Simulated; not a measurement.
# O6Ba2TlBi, RPBE with spin-orbit coupling: a self-consistent calculation at fixed positions

Program: an electronic-structure code (development build), plane waves with its own PAW datasets. The cell is a known structure type with other elements put in, at an estimated volume. It was generated, and needn't be a real material.

## Input

Lengths are in Å, energies in eV and positions fractional. Keys for the starting density, mixing and convergence are left out.

```yaml
crystal:
  lattice:
    - [6.060694, 0.0, 0.0]
    - [3.014027, 5.258101, 0.0]
    - [3.014027, 1.746401, 4.95961]
  atoms:
    - { symbol: O, position: [0.2319, 0.2984, 0.7271] }
    - { symbol: O, position: [0.7271, 0.2319, 0.2984] }
    - { symbol: O, position: [0.2984, 0.7271, 0.2319] }
    - { symbol: O, position: [0.7681, 0.7016, 0.2729] }
    - { symbol: O, position: [0.2729, 0.7681, 0.7016] }
    - { symbol: O, position: [0.7016, 0.2729, 0.7681] }
    - { symbol: Ba, position: [0.2566, 0.2566, 0.2566] }
    - { symbol: Ba, position: [0.7434, 0.7434, 0.7434] }
    - { symbol: Tl, position: [0.5, 0.5, 0.5] }
    - { symbol: Bi, position: [0.0, 0.0, 0.0] }
kpoints:
  mp_grid: { grid: [4, 4, 4], shift: [0.5, 0.5, 0.5] }
magnetization:
  noncollinear: true
  spin_orbit: true
scf:
  occupations: { method: fermi_dirac, width: 0.0575 }
hamiltonian:
  pseudopotentials: { kind: paw_fr }
  xc: rpbe
total_charge: -2
basis:
  ecutwfc: 420
```

## Result

- Free energy: -39267.7596 eV per cell, -3926.7760 eV per atom (its zero depends on the PAW datasets)
- Energy extrapolated to zero smearing: -39267.7595 eV per cell
- Valence electrons: 86
- k-points at the start of the run: 12
- Spin: spinor wavefunctions, with every site's spin moment under 0.01 μB

Electrons near each atom are the smooth valence density's integral over a sphere (radii in Å: O 0.95, Ba 1.40, Tl 1.40, Bi 1.40). The spheres may overlap, only waves up to 11 Å⁻¹ are summed, and the values aren't ionic charges.

| Atom | Electrons |
|---|---|
| O 1 | 5.74 |
| O 2 | 5.74 |
| O 3 | 5.74 |
| O 4 | 5.74 |
| O 5 | 5.74 |
| O 6 | 5.74 |
| Ba 7 | 7.45 |
| Ba 8 | 7.45 |
| Tl 9 | 12.33 |
| Bi 10 | 13.04 |

Long-wave Fourier components of the smooth valence density, as its integral over the cell times exp(-iG·r), in electrons:

| h k l | d, Å | Re | Im |
|---|---|---|---|
| 0 0 1 | 4.960 | -2.72 | 0.00 |
| 1 0 0 | 4.960 | -2.72 | 0.00 |
| 0 1 0 | 4.960 | -2.72 | 0.00 |
| 1 1 1 | 4.942 | 1.55 | 0.00 |
| 0 1 1 | 4.291 | 19.0 | 0.00 |
| 1 0 1 | 4.291 | 19.0 | 0.00 |
| 1 1 0 | 4.291 | 19.0 | 0.00 |
| 1 0 -1 | 3.038 | 12.9 | 0.00 |
| 0 1 -1 | 3.038 | 12.9 | 0.00 |
| 1 -1 0 | 3.038 | 12.9 | 0.00 |
| 1 1 2 | 3.030 | 13.2 | 0.00 |
| 2 1 1 | 3.030 | 13.2 | 0.00 |
| 1 2 1 | 3.030 | 13.2 | 0.00 |
| 1 -1 -1 | 2.591 | 1.16 | 0.00 |

This state isn't known to be the ground state.
